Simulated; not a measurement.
# GdTl3, PBE: a self-consistent calculation at fixed positions

Program: an electronic-structure code (development build), plane waves with its own PAW datasets. The cell is a known structure type with other elements put in, then strained and with its atoms displaced. It was generated, and needn't be a real material.

## Input

Lengths are in Å, energies in eV and positions fractional. Keys for the starting density, mixing and convergence are left out.

```yaml
crystal:
  lattice:
    - [4.645649, 0.027873, -0.051644]
    - [0.027873, 4.548824, 0.051125]
    - [-0.051644, 0.051125, 4.660731]
  atoms:
    - { symbol: Gd, position: [0.003211, 0.999087, 0.002224] }
    - { symbol: Tl, position: [0.998303, 0.507576, 0.495559] }
    - { symbol: Tl, position: [0.505673, 0.998499, 0.50061] }
    - { symbol: Tl, position: [0.50595, 0.501602, 0.992697] }
kpoints:
  mp_grid: { grid: [4, 4, 4], shift: [0.5, 0.0, 0.5] }
magnetization:
  spin_polarized: false
scf:
  occupations: { method: fermi_dirac }
  lower_state_search: "off"
hamiltonian:
  pseudopotentials: { kind: paw }
  xc: pbe
basis:
  ecutwfc: 420
```

## Result

- Free energy: -43658.5063 eV per cell, -10914.6266 eV per atom (its zero depends on the PAW datasets)
- Energy extrapolated to zero smearing: -43658.0820 eV per cell
- Valence electrons: 57
- k-points at the start of the run: 32
- Spin: not polarised

Electrons near each atom are the smooth valence density's integral over a sphere (radii in Å: Gd 1.40, Tl 1.40). The spheres may overlap, only waves up to 11 Å⁻¹ are summed, and the values aren't ionic charges.

| Atom | Electrons |
|---|---|
| Gd 1 | 15.90 |
| Tl 2 | 11.39 |
| Tl 3 | 11.38 |
| Tl 4 | 11.39 |

Long-wave Fourier components of the smooth valence density, as its integral over the cell times exp(-iG·r), in electrons:

| h k l | d, Å | Re | Im |
|---|---|---|---|
| 0 0 1 | 4.659 | 4.20 | 0.01 |
| 1 0 0 | 4.644 | 4.21 | 0.53 |
| 0 1 0 | 4.548 | 4.19 | 0.72 |
| 1 0 -1 | 3.327 | 3.73 | 0.46 |
| 0 1 1 | 3.291 | 3.70 | -0.55 |
| 1 1 0 | 3.270 | 3.68 | -0.04 |
| 1 0 1 | 3.253 | 3.66 | -1.03 |
| 1 -1 0 | 3.229 | 3.67 | -0.59 |
| 0 1 -1 | 3.219 | 3.63 | -0.02 |
| 1 -1 -1 | 2.694 | 27.7 | -0.62 |
| 1 1 1 | 2.677 | 27.5 | -0.51 |
| 1 1 -1 | 2.676 | 27.5 | -1.09 |
| 1 -1 1 | 2.616 | 26.7 | -0.04 |
| 0 0 2 | 2.329 | 22.9 | 0.47 |

This state isn't known to be the ground state.
